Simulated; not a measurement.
# Co3TmSi2, PBE: a self-consistent calculation at fixed positions

Program: an electronic-structure code (development build), plane waves with its own PAW datasets. The cell is a known structure type with other elements put in, then strained and with its atoms displaced. It was generated, and needn't be a real material.

## Input

Lengths are in Å, energies in eV and positions fractional. Keys for the starting density, mixing and convergence are left out.

```yaml
crystal:
  lattice:
    - [3.052753, 5.130217, 0.116981]
    - [-2.780314, 4.972924, 0.087593]
    - [0.016209, 0.065144, 3.186183]
  atoms:
    - { symbol: Co, position: [0.520373, 0.496105, 0.523367] }
    - { symbol: Co, position: [0.519424, 0.971566, 0.483893] }
    - { symbol: Co, position: [0.003635, 0.492275, 0.53867] }
    - { symbol: Tm, position: [0.98495, 0.007621, 0.948767] }
    - { symbol: Si, position: [0.368679, 0.337328, 0.984327] }
    - { symbol: Si, position: [0.6352, 0.681723, 0.023186] }
kpoints:
  mp_grid: { grid: [4, 4, 6], shift: [0.0, 0.5, 0.0] }
magnetization:
  spin_polarized: false
scf:
  occupations: { method: fermi_dirac }
  lower_state_search: "off"
hamiltonian:
  pseudopotentials: { kind: paw }
  xc: pbe
basis:
  ecutwfc: 420
```

## Result

- Free energy: -29562.9956 eV per cell, -4927.1659 eV per atom (its zero depends on the PAW datasets)
- Energy extrapolated to zero smearing: -29562.7331 eV per cell
- Valence electrons: 82
- k-points at the start of the run: 48
- Spin: not polarised

Electrons near each atom are the smooth valence density's integral over a sphere (radii in Å: Co 1.39, Tm 1.40, Si 1.40). The spheres may overlap, only waves up to 11 Å⁻¹ are summed, and the values aren't ionic charges.

| Atom | Electrons |
|---|---|
| Co 1 | 17.22 |
| Co 2 | 17.07 |
| Co 3 | 16.58 |
| Tm 4 | 20.82 |
| Si 5 | 3.76 |
| Si 6 | 4.15 |

Long-wave Fourier components of the smooth valence density, as its integral over the cell times exp(-iG·r), in electrons:

| h k l | d, Å | Re | Im |
|---|---|---|---|
| 1 0 0 | 5.167 | 1.08 | 5.38 |
| 1 1 0 | 5.043 | 2.59 | -1.80 |
| 0 1 0 | 4.932 | 1.77 | 0.82 |
| 0 0 1 | 3.184 | -20.5 | 8.85 |
| 2 1 0 | 2.982 | 5.10 | 4.11 |
| 1 -1 0 | 2.913 | 5.18 | 5.06 |
| 1 2 0 | 2.847 | 4.97 | -1.31 |
| 1 0 1 | 2.745 | 24.8 | 5.75 |
| 1 1 1 | 2.743 | 25.1 | 7.78 |
| 0 1 1 | 2.691 | 25.7 | -3.07 |
| 1 0 -1 | 2.677 | 25.1 | -8.33 |
| 0 1 -1 | 2.660 | 24.0 | -0.73 |
| 1 1 -1 | 2.645 | 25.1 | -1.91 |
| 2 0 0 | 2.583 | 47.9 | -3.61 |

This state isn't known to be the ground state.
